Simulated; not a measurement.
# S11SeW2Sr4Ni2, PBE +U: a self-consistent calculation at fixed positions

Program: an electronic-structure code (development build), plane waves with its own PAW datasets. The cell is a crystal's, with a point defect. It was generated, and needn't be a real material.

## Input

Lengths are in Å, energies in eV and positions fractional. Keys for the starting density, mixing and convergence are left out.

```yaml
crystal:
  lattice:
    - [-4.749866, 9.008571, 4.627234]
    - [4.582237, -0.057436, 4.574477]
    - [4.624585, 4.491537, -0.099784]
  atoms:
    - { symbol: S, position: [0.375596, 0.614575, 0.248337] }
    - { symbol: S, position: [0.874095, 0.102893, 0.252057] }
    - { symbol: S, position: [0.122864, 0.89065, 0.244731] }
    - { symbol: S, position: [0.624822, 0.348436, 0.277386] }
    - { symbol: S, position: [0.12183, 0.88809, 0.755719] }
    - { symbol: S, position: [0.62897, 0.39358, 0.726168] }
    - { symbol: S, position: [0.367754, 0.626949, 0.748105] }
    - { symbol: S, position: [0.87355, 0.136679, 0.734022] }
    - { symbol: S, position: [0.129349, 0.366744, 0.74277] }
    - { symbol: S, position: [0.619783, 0.855586, 0.796543] }
    - { symbol: S, position: [0.380545, 0.117598, 0.249778] }
    - { symbol: Se, position: [0.873203, 0.623764, 0.272949] }
    - { symbol: W, position: [0.00105, 0.005267, 0.98695], spin: 1.0 }
    - { symbol: W, position: [0.494981, 0.494087, 0.999349], spin: 1.0 }
    - { symbol: Sr, position: [0.138132, 0.37143, 0.269638] }
    - { symbol: Sr, position: [0.620724, 0.885735, 0.23306] }
    - { symbol: Sr, position: [0.376345, 0.11881, 0.765347] }
    - { symbol: Sr, position: [0.878077, 0.599586, 0.738706] }
    - { symbol: Ni, position: [0.245006, 0.746488, 0.494566], spin: 2.0 }
    - { symbol: Ni, position: [0.750573, 0.242281, 0.514696], spin: 2.0 }
kpoints:
  mp_grid: { grid: [2, 3, 4], shift: [0.5, 0.0, 0.0] }
magnetization:
  spin_polarized: true
scf:
  occupations: { method: cold, width: 0.2776 }
hamiltonian:
  pseudopotentials: { kind: paw }
  xc: pbe
  hubbard:
    sites: [{ species: Ni, l: d, u_eff: 5.04 }]
    projectors: all-electron-ortho-atomic
basis:
  ecutwfc: 420
```

## Result

- Free energy: -62028.7353 eV per cell, -3101.4368 eV per atom (its zero depends on the PAW datasets)
- Energy extrapolated to zero smearing: -62028.7341 eV per cell
- Valence electrons: 186
- k-points at the start of the run: 12
- Spin: collinear
- Total spin moment of the cell: about 0.0 μB

Electrons near each atom are the smooth valence density's integral over a sphere (radii in Å: S 1.32, Se 1.40, W 1.40, Sr 1.40, Ni 1.38). The spheres may overlap, only waves up to 11 Å⁻¹ are summed, and the values aren't ionic charges. The spin moments are the program's own, from other spheres that don't overlap.

| Atom | Electrons | Spin moment, μB |
|---|---|---|
| S 1 | 5.57 | -0.02 |
| S 2 | 5.50 | 0.02 |
| S 3 | 5.60 | -0.02 |
| S 4 | 5.48 | 0.02 |
| S 5 | 5.60 | -0.03 |
| S 6 | 5.51 | 0.03 |
| S 7 | 5.54 | -0.02 |
| S 8 | 5.65 | 0.03 |
| S 9 | 5.58 | -0.03 |
| S 10 | 5.54 | 0.02 |
| S 11 | 5.54 | -0.03 |
| Se 12 | 15.33 | 0.02 |
| W 13 | 13.04 | 0.01 |
| W 14 | 12.79 | 0.01 |
| Sr 15 | 7.99 | 0.00 |
| Sr 16 | 7.99 | 0.00 |
| Sr 17 | 7.97 | 0.00 |
| Sr 18 | 8.00 | 0.00 |
| Ni 19 | 17.82 | -1.27 |
| Ni 20 | 18.09 | 1.18 |

Long-wave Fourier components of the smooth valence density, as its integral over the cell times exp(-iG·r), in electrons:

| h k l | d, Å | Re | Im |
|---|---|---|---|
| 1 0 0 | 10.685 | 6.72 | 5.86 |
| 0 1 0 | 5.567 | -5.66 | 4.24 |
| 0 1 1 | 5.521 | 13.5 | 5.53 |
| 1 0 1 | 5.492 | 0.23 | -6.62 |
| 0 0 1 | 5.368 | -12.7 | -7.51 |
| 2 0 0 | 5.342 | -11.0 | 9.02 |
| 1 -1 0 | 5.305 | -10.5 | -8.29 |
| 1 1 1 | 5.216 | -6.30 | 9.83 |
| 1 -1 -1 | 4.644 | 51.3 | 3.86 |
| 1 1 0 | 4.636 | 32.9 | 0.52 |
| 2 0 1 | 4.512 | 50.9 | -0.16 |
| 1 0 -1 | 4.312 | -8.34 | 2.67 |
| 2 -1 0 | 4.214 | 7.33 | -8.94 |
| 2 1 1 | 4.144 | -4.51 | 5.87 |

This state isn't known to be the ground state.
